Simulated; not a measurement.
# Ce4Ge4Rh4, PBE: a self-consistent calculation at fixed positions

Program: an electronic-structure code (development build), plane waves with its own PAW datasets. The cell is a crystal's, with a point defect. It was generated, and needn't be a real material.

## Input

Lengths are in Å, energies in eV and positions fractional. Keys for the starting density, mixing and convergence are left out.

```yaml
crystal:
  lattice:
    - [7.625146, 0.049881, 0.067479]
    - [0.028519, 4.177493, 0.028699]
    - [0.065958, 0.049065, 7.302791]
  atoms:
    - { symbol: Ce, position: [0.001569, 0.253601, 0.727097] }
    - { symbol: Ce, position: [0.50728, 0.746693, 0.2283] }
    - { symbol: Ce, position: [0.492123, 0.268293, 0.776614] }
    - { symbol: Ce, position: [0.010682, 0.747292, 0.259154] }
    - { symbol: Ge, position: [0.236361, 0.262256, 0.074358] }
    - { symbol: Rh, position: [0.267747, 0.744069, 0.590044] }
    - { symbol: Ge, position: [0.729076, 0.262611, 0.409232] }
    - { symbol: Ge, position: [0.763491, 0.743411, 0.909481] }
    - { symbol: Ge, position: [0.276365, 0.262985, 0.431583] }
    - { symbol: Rh, position: [0.231544, 0.753547, 0.924404] }
    - { symbol: Rh, position: [0.775882, 0.25949, 0.061917] }
    - { symbol: Rh, position: [0.715268, 0.73517, 0.587881] }
kpoints:
  mp_grid: { grid: [3, 4, 3], shift: [0.0, 0.0, 0.0] }
magnetization:
  spin_polarized: false
scf:
  occupations: { method: fermi_dirac }
  lower_state_search: "off"
hamiltonian:
  pseudopotentials: { kind: paw }
  xc: pbe
basis:
  ecutwfc: 420
```

## Result

- Free energy: -69102.6317 eV per cell, -5758.5526 eV per atom (its zero depends on the PAW datasets)
- Energy extrapolated to zero smearing: -69102.3320 eV per cell
- Valence electrons: 172
- k-points at the start of the run: 19
- Spin: not polarised

Electrons near each atom are the smooth valence density's integral over a sphere (radii in Å: Ce 1.40, Ge 1.40, Rh 1.40). The spheres may overlap, only waves up to 11 Å⁻¹ are summed, and the values aren't ionic charges.

| Atom | Electrons |
|---|---|
| Ce 1 | 9.41 |
| Ce 2 | 9.42 |
| Ce 3 | 9.47 |
| Ce 4 | 9.41 |
| Ge 5 | 13.46 |
| Rh 6 | 16.57 |
| Ge 7 | 13.28 |
| Ge 8 | 13.53 |
| Ge 9 | 13.36 |
| Rh 10 | 16.60 |
| Rh 11 | 16.54 |
| Rh 12 | 16.49 |

Long-wave Fourier components of the smooth valence density, as the integral over the cell of the density times exp(-iG·r), in electrons:

| h k l | d, Å | Re | Im |
|---|---|---|---|
| 1 0 0 | 7.624 | -2.45 | -1.11 |
| 0 0 1 | 7.301 | 2.68 | 6.41 |
| 1 0 1 | 5.321 | 10.6 | -0.14 |
| 1 0 -1 | 5.227 | 6.25 | 1.57 |
| 0 1 0 | 4.177 | -6.70 | 3.95 |
| 2 0 0 | 3.812 | -65.1 | -1.69 |
| 1 1 0 | 3.684 | 4.21 | -2.75 |
| 0 0 2 | 3.651 | 25.7 | -2.55 |
| 0 1 1 | 3.647 | -18.9 | -2.91 |
| 1 -1 0 | 3.643 | -2.25 | 0.26 |
| 0 1 -1 | 3.605 | 21.4 | -2.68 |
| 2 0 1 | 3.404 | -1.21 | -1.98 |
| 2 0 -1 | 3.355 | -1.97 | 6.51 |
| 1 1 1 | 3.316 | 5.06 | -0.30 |

This state isn't known to be the ground state. Spin polarisation was switched off, and a magnetic state may lie much lower.
